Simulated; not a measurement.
# B4Co4Pr2, PBE: a self-consistent calculation at fixed positions

Program: an electronic-structure code (development build), plane waves with its own PAW datasets. The cell is a known structure type with other elements put in, then strained and with its atoms displaced. It was generated, and needn't be a real material.

## Input

Lengths are in Å, energies in eV and positions fractional. Keys for the starting density, mixing and convergence are left out.

```yaml
crystal:
  lattice:
    - [-0.009801, 4.467876, 2.883572]
    - [-0.017237, -4.412689, 2.795773]
    - [5.367049, -0.023276, -2.864651]
  atoms:
    - { symbol: B, position: [0.721578, 0.818764, 0.219421] }
    - { symbol: B, position: [0.032188, 0.43125, 0.24572] }
    - { symbol: B, position: [0.300836, 0.21793, 0.7705] }
    - { symbol: B, position: [0.925758, 0.534581, 0.733827] }
    - { symbol: Co, position: [0.768596, 0.529992, 0.974248] }
    - { symbol: Co, position: [0.002232, 0.781828, 0.512705] }
    - { symbol: Co, position: [0.285071, 0.522112, 0.024824] }
    - { symbol: Co, position: [0.988797, 0.220314, 0.483323] }
    - { symbol: Pr, position: [0.37626, 0.13495, 0.270372] }
    - { symbol: Pr, position: [0.624126, 0.875008, 0.702201] }
kpoints:
  mp_grid: { grid: [4, 4, 4], shift: [0.5, 0.0, 0.5] }
magnetization:
  spin_polarized: false
scf:
  occupations: { method: fermi_dirac }
  lower_state_search: "off"
hamiltonian:
  pseudopotentials: { kind: paw }
  xc: pbe
basis:
  ecutwfc: 420
```

## Result

- Free energy: -34999.6496 eV per cell, -3499.9650 eV per atom (its zero depends on the PAW datasets)
- Energy extrapolated to zero smearing: -34999.2137 eV per cell
- Valence electrons: 106
- k-points at the start of the run: 32
- Spin: not polarised

Electrons near each atom are the smooth valence density's integral over a sphere (radii in Å: B 1.15, Co 1.39, Pr 1.40). The spheres may overlap, only waves up to 11 Å⁻¹ are summed, and the values aren't ionic charges.

| Atom | Electrons |
|---|---|
| B 1 | 3.06 |
| B 2 | 2.71 |
| B 3 | 2.88 |
| B 4 | 2.90 |
| Co 5 | 17.31 |
| Co 6 | 17.20 |
| Co 7 | 17.15 |
| Co 8 | 17.39 |
| Pr 9 | 10.45 |
| Pr 10 | 10.45 |

Long-wave Fourier components of the smooth valence density, as its integral over the cell times exp(-iG·r), in electrons:

| h k l | d, Å | Re | Im |
|---|---|---|---|
| 0 0 1 | 5.353 | -3.78 | -0.63 |
| 1 -1 0 | 4.440 | 7.38 | 0.23 |
| 1 0 -1 | 4.412 | -15.0 | -1.75 |
| 1 0 0 | 4.389 | 18.6 | 1.71 |
| 0 1 -1 | 4.350 | -24.0 | 4.33 |
| 0 1 0 | 4.322 | -14.3 | 3.80 |
| 1 -1 1 | 3.420 | -3.77 | -1.29 |
| 1 -1 -1 | 3.414 | 0.80 | -0.80 |
| 1 0 -2 | 2.879 | 31.9 | -1.70 |
| 0 1 -2 | 2.864 | -31.3 | 6.07 |
| 1 0 1 | 2.860 | -33.6 | -0.86 |
| 0 1 1 | 2.839 | -38.0 | 3.04 |
| 1 1 -1 | 2.839 | -5.28 | 0.95 |
| 0 0 2 | 2.677 | 32.9 | -1.14 |

This state isn't known to be the ground state.
